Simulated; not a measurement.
# C8H8, PBE: a self-consistent calculation at fixed positions

Program: an electronic-structure code (development build), plane waves with its own PAW datasets. The cell is strained, with displaced atoms. It was generated, and needn't be a real material.

## Input

Lengths are in Å, energies in eV and positions fractional. Keys for the starting density, mixing and convergence are left out.

```yaml
crystal:
  lattice:
    - [6.18755, 0.060391, -0.101051]
    - [0.060391, 6.20244, -0.082056]
    - [-0.101051, -0.082056, 6.294169]
  atoms:
    - { symbol: C, position: [0.050452, 0.051931, 0.047848] }
    - { symbol: C, position: [0.432783, 0.942974, 0.555129] }
    - { symbol: C, position: [0.535971, 0.462349, 0.949732] }
    - { symbol: C, position: [0.952158, 0.563941, 0.443516] }
    - { symbol: C, position: [0.948671, 0.930869, 0.9377] }
    - { symbol: C, position: [0.555964, 0.043101, 0.457984] }
    - { symbol: C, position: [0.445706, 0.566411, 0.049112] }
    - { symbol: C, position: [0.046164, 0.447838, 0.553061] }
    - { symbol: H, position: [0.144459, 0.165193, 0.138856] }
    - { symbol: H, position: [0.346301, 0.855843, 0.64634] }
    - { symbol: H, position: [0.651792, 0.354253, 0.838483] }
    - { symbol: H, position: [0.841978, 0.643812, 0.354797] }
    - { symbol: H, position: [0.8549, 0.842922, 0.843777] }
    - { symbol: H, position: [0.665807, 0.15466, 0.365285] }
    - { symbol: H, position: [0.35201, 0.65821, 0.157484] }
    - { symbol: H, position: [0.159315, 0.356925, 0.658509] }
kpoints:
  mp_grid: { grid: [3, 3, 3], shift: [0.5, 0.5, 0.5] }
magnetization:
  spin_polarized: false
scf:
  occupations: { method: fermi_dirac }
  lower_state_search: "off"
hamiltonian:
  pseudopotentials: { kind: paw }
  xc: pbe
basis:
  ecutwfc: 420
```

## Result

- Free energy: -2122.9539 eV per cell, -132.6846 eV per atom (its zero depends on the PAW datasets)
- Energy extrapolated to zero smearing: -2122.9539 eV per cell
- Valence electrons: 40
- k-points at the start of the run: 14
- Spin: not polarised

Electrons near each atom are the smooth valence density's integral over a sphere (radii in Å: C 1.06, H 0.66). The spheres may overlap, only waves up to 11 Å⁻¹ are summed, and the values aren't ionic charges.

| Atom | Electrons |
|---|---|
| C 1 | 4.56 |
| C 2 | 4.65 |
| C 3 | 4.85 |
| C 4 | 4.75 |
| C 5 | 4.66 |
| C 6 | 4.46 |
| C 7 | 4.99 |
| C 8 | 4.63 |
| H 9 | 0.86 |
| H 10 | 0.98 |
| H 11 | 0.70 |
| H 12 | 0.95 |
| H 13 | 0.98 |
| H 14 | 0.74 |
| H 15 | 0.87 |
| H 16 | 0.80 |

Long-wave Fourier components of the smooth valence density, as the integral over the cell of the density times exp(-iG·r), in electrons:

| h k l | d, Å | Re | Im |
|---|---|---|---|
| 0 0 1 | 6.290 | -0.10 | 0.69 |
| 0 1 0 | 6.200 | -0.14 | 1.54 |
| 1 0 0 | 6.184 | 0.19 | -0.54 |
| 1 0 -1 | 4.482 | -0.34 | -0.27 |
| 0 1 -1 | 4.474 | -0.38 | -0.11 |
| 1 1 0 | 4.420 | 0.09 | -0.21 |
| 0 1 1 | 4.360 | -0.32 | 0.77 |
| 1 0 1 | 4.341 | -0.05 | -0.40 |
| 1 -1 0 | 4.338 | 0.17 | 0.32 |
| 1 1 -1 | 3.689 | 20.2 | 0.02 |
| 1 -1 -1 | 3.578 | 19.8 | 0.41 |
| 1 -1 1 | 3.564 | 20.3 | 0.81 |
| 1 1 1 | 3.548 | 19.2 | 0.09 |
| 0 0 2 | 3.145 | 14.5 | 0.09 |

This state isn't known to be the ground state.
